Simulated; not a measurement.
# LaHg3, revPBE: a self-consistent calculation at fixed positions

Program: an electronic-structure code (development build), plane waves with its own PAW datasets. The cell is a known structure type with other elements put in, at an estimated volume, with no exact symmetry. It was generated, and needn't be a real material.

## Input

Lengths are in Å, energies in eV and positions fractional. Keys for the starting density, mixing and convergence are left out.

```yaml
crystal:
  lattice:
    - [4.63857992, 0.05609236, -0.03087778]
    - [0.05609236, 4.62928362, -0.09807746]
    - [-0.03087778, -0.09807746, 4.68279111]
  atoms:
    - { symbol: La, position: [0.939098, 0.983179, 0.96298] }
    - { symbol: Hg, position: [0.049671, 0.446884, 0.543358] }
    - { symbol: Hg, position: [0.472824, 0.972756, 0.437781] }
    - { symbol: Hg, position: [0.588997, 0.528506, 0.867846] }
kpoints:
  mp_grid: { grid: [4, 4, 4], shift: [0.5, 0.0, 0.0] }
magnetization:
  spin_polarized: false
scf:
  occupations: { method: fermi_dirac }
  lower_state_search: "off"
hamiltonian:
  pseudopotentials: { kind: paw }
  xc: revpbe
basis:
  ecutwfc: 420
```

## Result

- Free energy: -47728.3521 eV per cell, -11932.0880 eV per atom (its zero depends on the PAW datasets)
- Energy extrapolated to zero smearing: -47728.2987 eV per cell
- Valence electrons: 71
- k-points at the start of the run: 32
- Spin: not polarised

Electrons near each atom are the smooth valence density's integral over a sphere (radii in Å: La 1.40, Hg 1.40). The spheres may overlap, only waves up to 11 Å⁻¹ are summed, and the values aren't ionic charges.

| Atom | Electrons |
|---|---|
| La 1 | 8.33 |
| Hg 2 | 18.72 |
| Hg 3 | 18.64 |
| Hg 4 | 18.80 |

Long-wave Fourier components of the smooth valence density, as its integral over the cell times exp(-iG·r), in electrons:

| h k l | d, Å | Re | Im |
|---|---|---|---|
| 0 0 1 | 4.679 | -13.0 | 11.7 |
| 1 0 0 | 4.637 | -7.93 | 3.49 |
| 0 1 0 | 4.625 | -8.43 | 1.07 |
| 0 1 -1 | 3.361 | -4.66 | 21.7 |
| 1 0 -1 | 3.315 | 1.87 | 11.5 |
| 1 1 0 | 3.314 | -12.2 | -11.7 |
| 1 0 1 | 3.273 | -9.04 | 13.7 |
| 1 -1 0 | 3.236 | -7.21 | 4.31 |
| 0 1 1 | 3.223 | -4.35 | -12.7 |
| 1 1 -1 | 2.756 | 25.9 | -7.91 |
| 1 -1 1 | 2.688 | 30.2 | 1.74 |
| 1 1 1 | 2.656 | 32.5 | 7.71 |
| 1 -1 -1 | 2.637 | 27.5 | -18.4 |
| 0 0 2 | 2.340 | 16.4 | 12.5 |

This state isn't known to be the ground state.
